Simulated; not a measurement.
# Ta2O7SrLi2, r2SCAN: a self-consistent calculation at fixed positions

Program: an electronic-structure code (development build), plane waves with its own PAW datasets. The cell matches entry 7221013 of the Crystallography Open Database, at 0.996 times its volume per atom.

## Input

Lengths are in Å, energies in eV and positions fractional. Keys for the starting density, mixing and convergence are left out.

```yaml
crystal:
  lattice:
    - [-1.97233488, 1.97233488, 9.08795029]
    - [1.97233488, -1.97233488, 9.08795029]
    - [1.97233488, 1.97233488, -9.08795029]
  atoms:
    - { symbol: Ta, position: [0.38532, 0.38532, 0.0] }
    - { symbol: Ta, position: [0.61468, 0.61468, 0.0] }
    - { symbol: O, position: [0.2817, 0.2817, 0.0] }
    - { symbol: O, position: [0.7183, 0.7183, 0.0] }
    - { symbol: O, position: [0.6014, 0.1014, 0.5] }
    - { symbol: O, position: [0.1014, 0.6014, 0.5] }
    - { symbol: O, position: [0.3986, 0.8986, 0.5] }
    - { symbol: O, position: [0.8986, 0.3986, 0.5] }
    - { symbol: Sr, position: [0.0, 0.0, 0.0] }
    - { symbol: O, position: [0.5, 0.5, 0.0] }
    - { symbol: Li, position: [0.75, 0.25, 0.5] }
    - { symbol: Li, position: [0.25, 0.75, 0.5] }
kpoints:
  mp_grid: { grid: [5, 5, 6], shift: [0.0, 0.0, 0.0] }
magnetization:
  spin_polarized: false
scf:
  occupations: { method: fermi_dirac }
  lower_state_search: "off"
hamiltonian:
  pseudopotentials: { kind: paw }
  xc: r2scan
basis:
  ecutwfc: 500
```

## Result

- Free energy: -27852.4300 eV per cell, -2321.0358 eV per atom (its zero depends on the PAW datasets)
- Energy extrapolated to zero smearing: -27852.4300 eV per cell
- Valence electrons: 84
- k-points at the start of the run: 48
- Spin: not polarised

Electrons near each atom are the smooth valence density's integral over a sphere (radii in Å: Ta 1.40, O 0.95, Sr 1.40, Li 1.40). The spheres may overlap, only waves up to 11 Å⁻¹ are summed, and the values aren't ionic charges.

| Atom | Electrons |
|---|---|
| Ta 1 | 11.92 |
| Ta 2 | 11.92 |
| O 3 | 5.80 |
| O 4 | 5.80 |
| O 5 | 5.84 |
| O 6 | 5.84 |
| O 7 | 5.84 |
| O 8 | 5.84 |
| Sr 9 | 8.06 |
| O 10 | 5.80 |
| Li 11 | 3.22 |
| Li 12 | 3.22 |

Long-wave Fourier components of the smooth valence density, as its integral over the cell times exp(-iG·r), in electrons:

| h k l | d, Å | Re | Im |
|---|---|---|---|
| 1 1 -1 | 9.088 | 8.37 | 0.00 |
| 2 2 -2 | 4.544 | -11.1 | 0.00 |
| 0 1 0 | 3.855 | -13.4 | 0.00 |
| 0 1 -1 | 3.855 | -13.4 | 0.00 |
| 1 0 0 | 3.855 | -13.4 | 0.00 |
| 1 0 -1 | 3.855 | -13.4 | 0.00 |
| 1 2 -2 | 3.306 | 13.6 | 0.00 |
| 1 2 -1 | 3.306 | 13.6 | 0.00 |
| 2 1 -2 | 3.306 | 13.6 | 0.00 |
| 2 1 -1 | 3.306 | 13.6 | 0.00 |
| 3 3 -3 | 3.029 | -16.9 | 0.00 |
| 0 0 1 | 2.789 | 8.17 | 0.00 |
| 1 -1 0 | 2.789 | 8.17 | 0.00 |
| 3 2 -3 | 2.673 | 2.65 | 0.00 |

This state isn't known to be the ground state.
